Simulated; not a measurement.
# Ti2F10K2, PBE: a self-consistent calculation at fixed positions

Program: an electronic-structure code (development build), plane waves with its own PAW datasets. The cell is a known structure type with other elements put in, then strained and with its atoms displaced. It was generated, and needn't be a real material.

## Input

Lengths are in Å, energies in eV and positions fractional. Keys for the starting density, mixing and convergence are left out.

```yaml
crystal:
  lattice:
    - [3.091156, 3.519225, 3.626995]
    - [3.087784, -3.499229, 3.610821]
    - [3.639935, -0.015365, -7.370441]
  atoms:
    - { symbol: Ti, position: [0.007182, 0.02485, 0.003271] }
    - { symbol: Ti, position: [0.993582, 0.002228, 0.501025] }
    - { symbol: F, position: [0.93765, 0.127164, 0.75488] }
    - { symbol: F, position: [0.046121, 0.947127, 0.248527] }
    - { symbol: F, position: [0.69128, 0.295779, 0.4398] }
    - { symbol: F, position: [0.711477, 0.274117, 0.025513] }
    - { symbol: F, position: [0.310221, 0.672087, 0.535043] }
    - { symbol: F, position: [0.312939, 0.739332, 0.976454] }
    - { symbol: F, position: [0.739576, 0.788127, 0.379094] }
    - { symbol: F, position: [0.185939, 0.253808, 0.117209] }
    - { symbol: F, position: [0.235216, 0.204938, 0.624612] }
    - { symbol: F, position: [0.800851, 0.767635, 0.880789] }
    - { symbol: K, position: [0.569217, 0.432184, 0.753614] }
    - { symbol: K, position: [0.480543, 0.51377, 0.251627] }
kpoints:
  mp_grid: { grid: [4, 4, 3], shift: [0.5, 0.5, 0.0] }
magnetization:
  spin_polarized: false
scf:
  occupations: { method: fermi_dirac }
  lower_state_search: "off"
hamiltonian:
  pseudopotentials: { kind: paw }
  xc: pbe
basis:
  ecutwfc: 420
```

## Result

- Free energy: -16172.7891 eV per cell, -1155.1992 eV per atom (its zero depends on the PAW datasets)
- Energy extrapolated to zero smearing: -16172.7891 eV per cell
- Valence electrons: 112
- k-points at the start of the run: 24
- Spin: not polarised

Electrons near each atom are the smooth valence density's integral over a sphere (radii in Å: Ti 1.40, F 0.96, K 1.40). The spheres may overlap, only waves up to 11 Å⁻¹ are summed, and the values aren't ionic charges.

| Atom | Electrons |
|---|---|
| Ti 1 | 11.26 |
| Ti 2 | 10.69 |
| F 3 | 6.69 |
| F 4 | 6.66 |
| F 5 | 6.65 |
| F 6 | 6.68 |
| F 7 | 6.61 |
| F 8 | 6.63 |
| F 9 | 6.63 |
| F 10 | 6.70 |
| F 11 | 6.63 |
| F 12 | 6.63 |
| K 13 | 7.94 |
| K 14 | 8.01 |

Long-wave Fourier components of the smooth valence density, as its integral over the cell times exp(-iG·r), in electrons:

| h k l | d, Å | Re | Im |
|---|---|---|---|
| 0 0 1 | 7.554 | 1.10 | -1.06 |
| 1 0 0 | 5.481 | 13.5 | 3.34 |
| 0 1 0 | 5.466 | 13.5 | -6.79 |
| 1 0 -1 | 5.078 | 5.81 | -0.96 |
| 0 1 -1 | 5.054 | -3.27 | -1.17 |
| 1 1 -1 | 4.665 | -2.10 | -2.08 |
| 1 1 0 | 4.372 | 43.6 | -4.73 |
| 1 0 1 | 3.989 | 2.23 | 0.75 |
| 0 1 1 | 3.989 | 5.53 | -1.52 |
| 0 0 2 | 3.777 | 15.0 | 1.72 |
| 1 1 -2 | 3.660 | 19.4 | -1.06 |
| 1 0 -2 | 3.550 | 34.7 | -0.29 |
| 0 1 -2 | 3.539 | 32.3 | 3.57 |
| 1 -1 0 | 3.509 | 35.0 | 3.38 |

This state isn't known to be the ground state.
